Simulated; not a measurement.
# Sb2Na2Ti2O, r2SCAN +U: a self-consistent calculation at fixed positions

Program: an electronic-structure code (development build), plane waves with its own PAW datasets. The cell is strained, with displaced atoms. It was generated, and needn't be a real material.

## Input

Lengths are in Å, energies in eV and positions fractional. Keys for the starting density, mixing and convergence are left out.

```yaml
crystal:
  lattice:
    - [-0.063879, 4.140697, -0.071955]
    - [4.356566, -0.063879, -0.15749]
    - [2.460328, 2.181865, -8.136299]
  atoms:
    - { symbol: Sb, position: [0.117585, 0.123011, 0.763854], spin: 0.0 }
    - { symbol: Sb, position: [0.882905, 0.884919, 0.235418], spin: 0.0 }
    - { symbol: Na, position: [0.324663, 0.328576, 0.352698], spin: 0.0 }
    - { symbol: Na, position: [0.680861, 0.683529, 0.642196], spin: 0.0 }
    - { symbol: Ti, position: [0.508576, 0.012347, 0.99469], spin: 1.0 }
    - { symbol: Ti, position: [0.003617, 0.508478, 0.996525], spin: 1.0 }
    - { symbol: O, position: [0.494843, 0.50727, 0.005427], spin: 0.0 }
kpoints:
  mp_grid: { grid: [5, 5, 3], shift: [0.0, 0.0, 0.0] }
magnetization:
  spin_polarized: true
scf:
  occupations: { method: fermi_dirac }
hamiltonian:
  pseudopotentials: { kind: paw }
  xc: r2scan
  hubbard:
    projectors: all-electron-ortho-atomic
    sites:
      - { species: Ti, l: d, u_eff: 1.33 }
      - { species: O, l: p, u_eff: 0.0 }
    v: [{ species: [Ti, O], l: [d, p], v: 0.97, r_cut: 2.468 }]
basis:
  ecutwfc: 500
```

## Result

- Free energy: -21557.0628 eV per cell, -3079.5804 eV per atom (its zero depends on the PAW datasets)
- Energy extrapolated to zero smearing: -21557.0418 eV per cell
- Valence electrons: 78
- k-points at the start of the run: 38
- Spin: collinear
- Total spin moment of the cell: about 2.0 μB

Electrons near each atom are the smooth valence density's integral over a sphere (radii in Å: Sb 1.40, Na 1.40, Ti 1.40, O 0.95). The spheres may overlap, only waves up to 11 Å⁻¹ are summed, and the values aren't ionic charges. The spin moments are the program's own, from other spheres that don't overlap.

| Atom | Electrons | Spin moment, μB |
|---|---|---|
| Sb 1 | 13.37 | -0.07 |
| Sb 2 | 13.34 | -0.08 |
| Na 3 | 8.27 | 0.00 |
| Na 4 | 8.27 | 0.00 |
| Ti 5 | 10.93 | 0.76 |
| Ti 6 | 11.01 | 0.73 |
| O 7 | 5.72 | -0.05 |

Long-wave Fourier components of the smooth valence density, as its integral over the cell times exp(-iG·r), in electrons:

| h k l | d, Å | Re | Im |
|---|---|---|---|
| 0 0 1 | 8.001 | 19.8 | 0.24 |
| 0 1 1 | 4.277 | 5.26 | 0.07 |
| 0 1 0 | 4.115 | 4.72 | -0.15 |
| 1 0 1 | 4.042 | 4.71 | 0.21 |
| 0 0 2 | 4.000 | -2.70 | 0.40 |
| 1 0 0 | 3.970 | 4.77 | 0.19 |
| 0 1 2 | 3.502 | -3.12 | 0.72 |
| 1 0 2 | 3.329 | -2.95 | 0.41 |
| 0 1 -1 | 3.250 | -2.84 | -0.65 |
| 1 0 -1 | 3.212 | -2.55 | -0.40 |
| 1 -1 0 | 3.046 | 21.3 | 0.66 |
| 1 1 1 | 2.949 | 20.9 | -0.06 |
| 1 -1 -1 | 2.871 | -16.1 | 0.50 |
| 1 1 2 | 2.840 | -16.0 | 0.48 |

This state isn't known to be the ground state.
